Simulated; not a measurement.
# Pb2Pt4O8, r2SCAN: a self-consistent calculation at fixed positions

Program: an electronic-structure code (development build), plane waves with its own PAW datasets. The cell is a slab in vacuum. It was generated, and needn't be a real material.

## Input

Lengths are in Å, energies in eV and positions fractional. Keys for the starting density, mixing and convergence are left out.

```yaml
crystal:
  lattice:
    - [6.460502, 0.0, 0.0]
    - [-2.654552, -5.581411, 0.0]
    - [0.0, 0.0, 14.490792]
  atoms:
    - { symbol: Pb, position: [0.636792, 0.408871, 0.287917] }
    - { symbol: Pb, position: [0.983385, 0.986899, 0.183856] }
    - { symbol: Pt, position: [0.471712, 0.935597, 0.092353] }
    - { symbol: Pt, position: [0.919544, 0.356556, 0.077401] }
    - { symbol: Pt, position: [0.317518, 0.701915, 0.241487] }
    - { symbol: Pt, position: [0.437715, 0.359498, 0.095105] }
    - { symbol: O, position: [0.249155, 0.561976, 0.022425] }
    - { symbol: O, position: [0.620224, 0.268639, 0.134462] }
    - { symbol: O, position: [0.305014, 0.019339, 0.283607] }
    - { symbol: O, position: [0.318563, 0.40207, 0.197042] }
    - { symbol: O, position: [0.579574, 0.762738, 0.294587] }
    - { symbol: O, position: [0.010678, 0.597038, 0.196817] }
    - { symbol: O, position: [0.231351, 0.020668, 0.064329] }
    - { symbol: O, position: [0.668505, 0.756898, 0.091672] }
kpoints:
  mp_grid: { grid: [3, 3, 1], shift: [0.0, 0.5, 0.0] }
magnetization:
  spin_polarized: false
scf:
  occupations: { method: fermi_dirac, width: 0.0678 }
  lower_state_search: "off"
hamiltonian:
  pseudopotentials: { kind: paw }
  xc: r2scan
basis:
  ecutwfc: 500
```

## Result

- Free energy: -78515.4160 eV per cell, -5608.2440 eV per atom (its zero depends on the PAW datasets)
- Energy extrapolated to zero smearing: -78515.3550 eV per cell
- Valence electrons: 148
- k-points at the start of the run: 5
- Spin: not polarised

Electrons near each atom are the smooth valence density's integral over a sphere (radii in Å: Pb 1.40, Pt 1.40, O 0.95). The spheres may overlap, only waves up to 11 Å⁻¹ are summed, and the values aren't ionic charges.

| Atom | Electrons |
|---|---|
| Pb 1 | 11.87 |
| Pb 2 | 11.90 |
| Pt 3 | 17.42 |
| Pt 4 | 16.97 |
| Pt 5 | 17.84 |
| Pt 6 | 18.52 |
| O 7 | 5.49 |
| O 8 | 6.23 |
| O 9 | 5.55 |
| O 10 | 5.93 |
| O 11 | 5.76 |
| O 12 | 5.66 |
| O 13 | 5.74 |
| O 14 | 5.60 |

Long-wave Fourier components of the smooth valence density, as the integral over the cell of the density times exp(-iG·r), in electrons:

| h k l | d, Å | Re | Im |
|---|---|---|---|
| 0 0 1 | 14.491 | 69.2 | -104 |
| 0 0 2 | 7.245 | -21.6 | -66.7 |
| 1 0 0 | 5.834 | -27.8 | -15.9 |
| 0 1 0 | 5.581 | -10.7 | -1.68 |
| 1 0 1 | 5.412 | -18.6 | 12.4 |
| 1 0 -1 | 5.412 | 3.14 | -28.6 |
| 1 -1 0 | 5.338 | -12.3 | -0.58 |
| 0 1 1 | 5.208 | 1.42 | -4.34 |
| 0 1 -1 | 5.208 | -6.93 | -18.0 |
| 1 -1 1 | 5.009 | -12.6 | 10.0 |
| 1 -1 -1 | 5.009 | -6.02 | -0.62 |
| 0 0 3 | 4.830 | -9.54 | -18.8 |
| 1 0 2 | 4.544 | -0.89 | 10.4 |
| 1 0 -2 | 4.544 | 10.1 | 0.17 |

This state isn't known to be the ground state.
